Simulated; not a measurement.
# Hg2Pd2, LDA with spin-orbit coupling: a self-consistent calculation at fixed positions

Program: an electronic-structure code (development build), plane waves with its own PAW datasets. The cell is strained, with displaced atoms. It was generated, and needn't be a real material.

## Input

Lengths are in Å, energies in eV and positions fractional. Keys for the starting density, mixing and convergence are left out.

```yaml
crystal:
  lattice:
    - [3.004533, -0.024256, -3.705413]
    - [-0.006738, 2.900847, 0.014319]
    - [3.015313, 0.010781, 3.714225]
  atoms:
    - { symbol: Hg, position: [0.003432, 0.021884, 0.007015] }
    - { symbol: Hg, position: [0.48011, 0.988393, 0.478123] }
    - { symbol: Pd, position: [0.9947, 0.496869, 0.49744], spin: 1, spin_axis: [0.63028, 0.00225, 0.77637] }
    - { symbol: Pd, position: [0.488747, 0.479406, 0.018986], spin: 1, spin_axis: [0.63028, 0.00225, 0.77637] }
kpoints:
  mp_grid: { grid: [4, 6, 4], shift: [0.5, 0.0, 0.5] }
magnetization:
  noncollinear: true
  spin_orbit: true
scf:
  occupations: { method: fermi_dirac }
hamiltonian:
  pseudopotentials: { kind: paw_fr }
  xc: lda
basis:
  ecutwfc: 420
```

## Result

- Free energy: -40817.0093 eV per cell, -10204.2523 eV per atom (its zero depends on the PAW datasets)
- Energy extrapolated to zero smearing: -40816.9929 eV per cell
- Valence electrons: 76
- k-points at the start of the run: 96
- Spin: spinor wavefunctions, with every site's spin moment under 0.01 μB

Electrons near each atom are the smooth valence density's integral over a sphere (radii in Å: Hg 1.40, Pd 1.40). The spheres may overlap, only waves up to 11 Å⁻¹ are summed, and the values aren't ionic charges.

| Atom | Electrons |
|---|---|
| Hg 1 | 18.82 |
| Hg 2 | 18.83 |
| Pd 3 | 17.37 |
| Pd 4 | 17.41 |

Long-wave Fourier components of the smooth valence density, as its integral over the cell times exp(-iG·r), in electrons:

| h k l | d, Å | Re | Im |
|---|---|---|---|
| 0 0 1 | 4.681 | 0.03 | -4.95 |
| 1 0 0 | 4.668 | 0.15 | -2.92 |
| 1 0 -1 | 3.710 | 2.35 | -2.63 |
| 1 0 1 | 3.010 | 1.22 | 2.42 |
| 0 1 0 | 2.901 | 1.52 | -2.47 |
| 1 -1 0 | 2.474 | -0.07 | -0.05 |
| 0 1 1 | 2.469 | 0.05 | -3.76 |
| 0 1 -1 | 2.463 | 0.28 | -2.65 |
| 1 1 0 | 2.453 | -0.11 | -2.22 |
| 0 0 2 | 2.341 | 36.8 | -0.10 |
| 2 0 0 | 2.334 | 37.0 | 3.85 |
| 1 -1 -1 | 2.296 | 36.5 | 1.22 |
| 1 0 -2 | 2.290 | 0.51 | -0.69 |
| 2 0 -1 | 2.285 | -0.23 | 0.83 |

This state isn't known to be the ground state.
